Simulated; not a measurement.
# Pb4O2F2Cl2, PBEsol: a self-consistent calculation at fixed positions

Program: an electronic-structure code (development build), plane waves with its own PAW datasets. The cell matches entry 9012905 of the Crystallography Open Database, at 0.997 times its volume per atom.

## Input

Lengths are in Å, energies in eV and positions fractional. Keys for the starting density, mixing and convergence are left out.

```yaml
crystal:
  lattice:
    - [-5.72426132, 0.0, 0.0]
    - [0.0, -2.86213066, 6.27457691]
    - [0.0, 2.86213066, 6.27457691]
  atoms:
    - { symbol: Pb, position: [0.7806, 0.89638, 0.39638] }
    - { symbol: Pb, position: [0.2194, 0.39638, 0.89638] }
    - { symbol: Pb, position: [0.7806, 0.60362, 0.10362] }
    - { symbol: Pb, position: [0.2194, 0.10362, 0.60362] }
    - { symbol: O, position: [0.0, 0.25, 0.25] }
    - { symbol: O, position: [0.0, 0.75, 0.75] }
    - { symbol: F, position: [0.5, 0.25, 0.25] }
    - { symbol: F, position: [0.5, 0.75, 0.75] }
    - { symbol: Cl, position: [0.7803, 0.25, 0.75] }
    - { symbol: Cl, position: [0.2197, 0.75, 0.25] }
kpoints:
  mp_grid: { grid: [3, 4, 4], shift: [0.0, 0.5, 0.5] }
magnetization:
  spin_polarized: false
scf:
  occupations: { method: cold, width: 0.0377 }
  lower_state_search: "off"
hamiltonian:
  pseudopotentials: { kind: paw }
  xc: pbesol
basis:
  ecutwfc: 420
```

## Result

- Free energy: -51868.8350 eV per cell, -5186.8835 eV per atom (its zero depends on the PAW datasets)
- Energy extrapolated to zero smearing: -51868.8350 eV per cell
- Valence electrons: 96
- k-points at the start of the run: 12
- Spin: not polarised

Electrons near each atom are the smooth valence density's integral over a sphere (radii in Å: Pb 1.40, O 0.95, F 0.96, Cl 1.28). The spheres may overlap, only waves up to 11 Å⁻¹ are summed, and the values aren't ionic charges.

| Atom | Electrons |
|---|---|
| Pb 1 | 11.88 |
| Pb 2 | 11.88 |
| Pb 3 | 11.88 |
| Pb 4 | 11.88 |
| O 5 | 5.63 |
| O 6 | 5.63 |
| F 7 | 6.66 |
| F 8 | 6.66 |
| Cl 9 | 6.15 |
| Cl 10 | 6.15 |

Long-wave Fourier components of the smooth valence density, as its integral over the cell times exp(-iG·r), in electrons:

| h k l | d, Å | Re | Im |
|---|---|---|---|
| 0 1 1 | 6.275 | -24.9 | 0.00 |
| 1 0 0 | 5.724 | 8.88 | 0.00 |
| 1 1 1 | 4.229 | 1.82 | 0.00 |
| 1 -1 -1 | 4.229 | 1.82 | 0.00 |
| 1 0 1 | 3.852 | 12.8 | 0.00 |
| 1 0 -1 | 3.852 | -12.8 | 0.00 |
| 1 1 0 | 3.852 | -12.8 | 0.00 |
| 1 -1 0 | 3.852 | 12.8 | 0.00 |
| 0 2 2 | 3.137 | 1.11 | 0.00 |
| 1 1 2 | 2.909 | -32.8 | 0.00 |
| 1 2 1 | 2.909 | 32.8 | 0.00 |
| 1 -2 -1 | 2.909 | -32.8 | 0.00 |
| 1 -1 -2 | 2.909 | 32.8 | 0.00 |
| 0 1 -1 | 2.862 | -15.5 | 0.00 |

This state isn't known to be the ground state.
